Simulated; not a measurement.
# F8Be4Ge4, r2SCAN: a self-consistent calculation at fixed positions

Program: an electronic-structure code (development build), plane waves with its own PAW datasets. The cell is a known structure type with other elements put in, then strained and with its atoms displaced. It was generated, and needn't be a real material.

## Input

Lengths are in Å, energies in eV and positions fractional. Keys for the starting density, mixing and convergence are left out.

```yaml
crystal:
  lattice:
    - [5.21859, -0.054447, -0.076124]
    - [-0.06287, 6.00479, -0.036255]
    - [-0.071489, -0.029486, 4.799848]
  atoms:
    - { symbol: F, position: [0.099124, 0.127001, 0.376673] }
    - { symbol: F, position: [0.894888, 0.886445, 0.883903] }
    - { symbol: F, position: [0.403844, 0.628559, 0.865855] }
    - { symbol: F, position: [0.584637, 0.353083, 0.381274] }
    - { symbol: Be, position: [0.085946, 0.615236, 0.976508] }
    - { symbol: Be, position: [0.900898, 0.371591, 0.483463] }
    - { symbol: Be, position: [0.40934, 0.130845, 0.510008] }
    - { symbol: Be, position: [0.575236, 0.88608, 0.986931] }
    - { symbol: F, position: [0.090743, 0.62569, 0.378753] }
    - { symbol: F, position: [0.907977, 0.395131, 0.874405] }
    - { symbol: F, position: [0.405089, 0.120953, 0.868206] }
    - { symbol: F, position: [0.561732, 0.87664, 0.372503] }
    - { symbol: Ge, position: [0.089141, 0.121573, 0.978415] }
    - { symbol: Ge, position: [0.927115, 0.86338, 0.490874] }
    - { symbol: Ge, position: [0.419332, 0.629751, 0.508555] }
    - { symbol: Ge, position: [0.583616, 0.386117, 0.013228] }
kpoints:
  mp_grid: { grid: [4, 3, 4], shift: [0.5, 0.5, 0.0] }
magnetization:
  spin_polarized: false
scf:
  occupations: { method: fermi_dirac, width: 0.0168 }
  lower_state_search: "off"
hamiltonian:
  pseudopotentials: { kind: paw }
  xc: r2scan
basis:
  ecutwfc: 500
```

## Result

- Free energy: -24028.4865 eV per cell, -1501.7804 eV per atom (its zero depends on the PAW datasets)
- Energy extrapolated to zero smearing: -24028.4836 eV per cell
- Valence electrons: 120
- k-points at the start of the run: 24
- Spin: not polarised

Electrons near each atom are the smooth valence density's integral over a sphere (radii in Å: F 0.96, Be 1.31, Ge 1.40). The spheres may overlap, only waves up to 11 Å⁻¹ are summed, and the values aren't ionic charges.

| Atom | Electrons |
|---|---|
| F 1 | 6.89 |
| F 2 | 6.93 |
| F 3 | 6.97 |
| F 4 | 6.95 |
| Be 5 | 2.63 |
| Be 6 | 2.38 |
| Be 7 | 2.93 |
| Be 8 | 2.52 |
| F 9 | 6.94 |
| F 10 | 6.91 |
| F 11 | 6.97 |
| F 12 | 6.90 |
| Ge 13 | 14.49 |
| Ge 14 | 14.16 |
| Ge 15 | 14.74 |
| Ge 16 | 14.32 |

Long-wave Fourier components of the smooth valence density, as its integral over the cell times exp(-iG·r), in electrons:

| h k l | d, Å | Re | Im |
|---|---|---|---|
| 0 1 0 | 6.003 | -0.16 | 1.38 |
| 1 0 0 | 5.216 | -0.94 | -2.15 |
| 0 0 1 | 4.798 | -0.57 | 1.20 |
| 1 -1 0 | 3.979 | 23.4 | -2.36 |
| 1 1 0 | 3.897 | 23.6 | -1.40 |
| 0 1 -1 | 3.771 | 0.00 | -27.7 |
| 0 1 1 | 3.725 | -0.27 | -27.2 |
| 1 0 -1 | 3.585 | -0.74 | 0.63 |
| 1 0 1 | 3.480 | 1.61 | 2.46 |
| 1 -1 -1 | 3.085 | 4.13 | -12.6 |
| 1 1 -1 | 3.071 | -2.59 | -12.9 |
| 1 -1 1 | 3.042 | 0.08 | -10.3 |
| 0 2 0 | 3.002 | 0.45 | -0.53 |
| 1 1 1 | 2.981 | 1.84 | -13.3 |

This state isn't known to be the ground state.
